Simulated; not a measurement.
# GaP, r2SCAN: a self-consistent calculation at fixed positions

Program: an electronic-structure code (development build), plane waves with its own PAW datasets. The cell is strained, with displaced atoms. It was generated, and needn't be a real material.

## Input

Lengths are in Å, energies in eV and positions fractional. Keys for the starting density, mixing and convergence are left out.

```yaml
crystal:
  lattice:
    - [0.008633, 2.665979, 2.631433]
    - [2.657464, -0.002643, 2.642709]
    - [2.64621, 2.666001, 0.00861]
  atoms:
    - { symbol: Ga, position: [0.977981, 0.972547, 0.015573] }
    - { symbol: P, position: [0.266175, 0.263257, 0.233115] }
kpoints:
  mp_grid: { grid: [6, 6, 6], shift: [0.0, 0.0, 0.0] }
magnetization:
  spin_polarized: false
scf:
  occupations: { method: tetrahedron }
  lower_state_search: "off"
hamiltonian:
  pseudopotentials: { kind: paw }
  xc: r2scan
basis:
  ecutwfc: 500
```

## Result

- Free energy: -4550.1166 eV per cell, -2275.0583 eV per atom (its zero depends on the PAW datasets)
- Valence electrons: 18
- k-points at the start of the run: 112
- Spin: not polarised

Electrons near each atom are the smooth valence density's integral over a sphere (radii in Å: Ga 1.40, P 1.39). The spheres may overlap, only waves up to 11 Å⁻¹ are summed, and the values aren't ionic charges.

| Atom | Electrons |
|---|---|
| Ga 1 | 12.61 |
| P 2 | 4.91 |

Long-wave Fourier components of the smooth valence density, as its integral over the cell times exp(-iG·r), in electrons:

| h k l | d, Å | Re | Im |
|---|---|---|---|
| 0 1 0 | 3.069 | 8.91 | -0.38 |
| 1 1 1 | 3.065 | 9.13 | 3.85 |
| 0 0 1 | 3.051 | 9.32 | -2.79 |
| 1 0 0 | 3.051 | 8.89 | -0.67 |
| 1 0 1 | 2.667 | 7.13 | 0.34 |
| 0 1 1 | 2.647 | 7.11 | 0.60 |
| 1 1 0 | 2.633 | 6.75 | 2.82 |
| 1 -1 0 | 1.880 | 6.67 | -0.23 |
| 1 1 2 | 1.878 | 6.73 | 0.77 |
| 0 1 -1 | 1.875 | 6.47 | 1.75 |
| 1 2 1 | 1.874 | 6.23 | 2.48 |
| 2 1 1 | 1.873 | 6.31 | 2.26 |
| 1 0 -1 | 1.860 | 6.47 | 1.53 |
| 1 -1 1 | 1.607 | 5.60 | -0.56 |

This state isn't known to be the ground state.
